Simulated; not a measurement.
# Cu2Se4, PBE: a self-consistent calculation at fixed positions

Program: an electronic-structure code (development build), plane waves with its own PAW datasets. The cell is a known structure type with other elements put in, then strained and with its atoms displaced. It was generated, and needn't be a real material.

## Input

Lengths are in Å, energies in eV and positions fractional. Keys for the starting density, mixing and convergence are left out.

```yaml
crystal:
  lattice:
    - [5.733387, 0.052989, -0.114063]
    - [0.052989, 5.575571, -0.011721]
    - [-0.075987, -0.007808, 3.607963]
  atoms:
    - { symbol: Cu, position: [0.038532, 0.009976, 0.998967] }
    - { symbol: Cu, position: [0.480345, 0.557458, 0.585545] }
    - { symbol: Se, position: [0.320421, 0.29502, 0.05702] }
    - { symbol: Se, position: [0.204529, 0.784745, 0.456238] }
    - { symbol: Se, position: [0.73133, 0.695897, 0.018039] }
    - { symbol: Se, position: [0.783226, 0.213026, 0.473477] }
kpoints:
  mp_grid: { grid: [3, 3, 5], shift: [0.5, 0.5, 0.5] }
magnetization:
  spin_polarized: false
scf:
  occupations: { method: fermi_dirac }
  lower_state_search: "off"
hamiltonian:
  pseudopotentials: { kind: paw }
  xc: pbe
basis:
  ecutwfc: 420
```

## Result

- Free energy: -35124.4855 eV per cell, -5854.0809 eV per atom (its zero depends on the PAW datasets)
- Energy extrapolated to zero smearing: -35124.4040 eV per cell
- Valence electrons: 102
- k-points at the start of the run: 23
- Spin: not polarised

Electrons near each atom are the smooth valence density's integral over a sphere (radii in Å: Cu 1.40, Se 1.40). The spheres may overlap, only waves up to 11 Å⁻¹ are summed, and the values aren't ionic charges.

| Atom | Electrons |
|---|---|
| Cu 1 | 18.89 |
| Cu 2 | 19.21 |
| Se 3 | 14.94 |
| Se 4 | 15.31 |
| Se 5 | 14.94 |
| Se 6 | 14.81 |

Long-wave Fourier components of the smooth valence density, as its integral over the cell times exp(-iG·r), in electrons:

| h k l | d, Å | Re | Im |
|---|---|---|---|
| 1 0 0 | 5.729 | -1.16 | -4.79 |
| 0 1 0 | 5.575 | -1.23 | 4.85 |
| 1 1 0 | 4.033 | 35.4 | -4.70 |
| 1 -1 0 | 3.959 | 32.2 | -0.83 |
| 0 0 1 | 3.606 | 1.97 | -2.73 |
| 1 0 -1 | 3.110 | 18.2 | 5.99 |
| 0 1 -1 | 3.033 | 19.0 | 1.72 |
| 0 1 1 | 3.022 | 11.0 | -11.2 |
| 1 0 1 | 2.997 | 13.3 | -7.57 |
| 2 0 0 | 2.865 | -8.92 | 1.11 |
| 0 2 0 | 2.787 | -10.8 | -12.2 |
| 1 1 -1 | 2.731 | -38.0 | -6.68 |
| 1 -1 -1 | 2.700 | 44.3 | -16.9 |
| 1 1 1 | 2.647 | -29.8 | 5.75 |

This state isn't known to be the ground state.
